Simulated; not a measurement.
# Co4Sc2Sn2, a composed functional +U: a self-consistent calculation at fixed positions

Program: an electronic-structure code (development build), plane waves with its own PAW datasets. The cell is a slab in vacuum. It was generated, and needn't be a real material.

## Input

Lengths are in Å, energies in eV and positions fractional. Keys for the starting density, mixing and convergence are left out.

```yaml
crystal:
  lattice:
    - [4.560311, 0.0, 0.0]
    - [-2.377616, 4.042927, 0.0]
    - [0.0, 0.0, 16.966803]
  atoms:
    - { symbol: Co, position: [0.491228, 0.577479, 0.112427], spin: 3.0 }
    - { symbol: Co, position: [0.871729, 0.281161, 0.339764], spin: -3.0 }
    - { symbol: Co, position: [0.789687, 0.211904, 0.027295], spin: 3.0 }
    - { symbol: Co, position: [0.155888, 0.899582, 0.229403], spin: -3.0 }
    - { symbol: Sc, position: [0.80992, 0.215331, 0.178033] }
    - { symbol: Sc, position: [0.173591, 0.944667, 0.380341] }
    - { symbol: Sn, position: [0.122317, 0.860913, 0.074109] }
    - { symbol: Sn, position: [0.531845, 0.544737, 0.29098] }
kpoints:
  mp_grid: { grid: [5, 5, 1], shift: [0.0, 0.0, 0.0] }
magnetization:
  spin_polarized: true
scf:
  occupations: { method: gaussian, width: 0.037 }
hamiltonian:
  pseudopotentials: { kind: paw }
  xc: { exchange: r2scan, correlation: pbesol }
  hubbard:
    projectors: all-electron-ortho-atomic
    sites: [{ species: Co, l: d, u_eff: 1.25 }]
basis:
  ecutwfc: 500
```

## Result

- Free energy: -36922.4347 eV per cell, -4615.3043 eV per atom (its zero depends on the PAW datasets)
- Energy extrapolated to zero smearing: -36922.4336 eV per cell
- Valence electrons: 118
- k-points at the start of the run: 13
- Spin: collinear
- Total spin moment of the cell: about 1.3 μB

Electrons near each atom are the smooth valence density's integral over a sphere (radii in Å: Co 1.39, Sc 1.40, Sn 1.40). The spheres may overlap, only waves up to 11 Å⁻¹ are summed, and the values aren't ionic charges. The spin moments are the program's own, from other spheres that don't overlap.

| Atom | Electrons | Spin moment, μB |
|---|---|---|
| Co 1 | 16.31 | 1.87 |
| Co 2 | 16.45 | -1.79 |
| Co 3 | 16.16 | 1.95 |
| Co 4 | 16.52 | -1.71 |
| Sc 5 | 9.60 | 0.06 |
| Sc 6 | 9.52 | 0.29 |
| Sn 7 | 12.44 | -0.02 |
| Sn 8 | 12.42 | -0.02 |

Long-wave Fourier components of the smooth valence density, as its integral over the cell times exp(-iG·r), in electrons:

| h k l | d, Å | Re | Im |
|---|---|---|---|
| 0 0 1 | 16.967 | 28.2 | -81.1 |
| 0 0 2 | 8.483 | -14.0 | -12.9 |
| 0 0 3 | 5.656 | 22.1 | -16.7 |
| 0 0 4 | 4.242 | -6.77 | -27.9 |
| 0 1 0 | 4.043 | 5.19 | -7.14 |
| 1 -1 0 | 4.013 | -8.99 | -5.06 |
| 0 1 1 | 3.933 | 0.12 | -0.32 |
| 0 1 -1 | 3.933 | 0.96 | 2.71 |
| 1 0 0 | 3.931 | 10.8 | 6.83 |
| 1 -1 1 | 3.905 | -10.0 | 4.94 |
| 1 -1 -1 | 3.905 | 3.36 | 3.54 |
| 1 0 1 | 3.829 | -4.49 | 0.72 |
| 1 0 -1 | 3.829 | -3.40 | 13.2 |
| 0 1 2 | 3.650 | 15.0 | -5.24 |

This state isn't known to be the ground state.
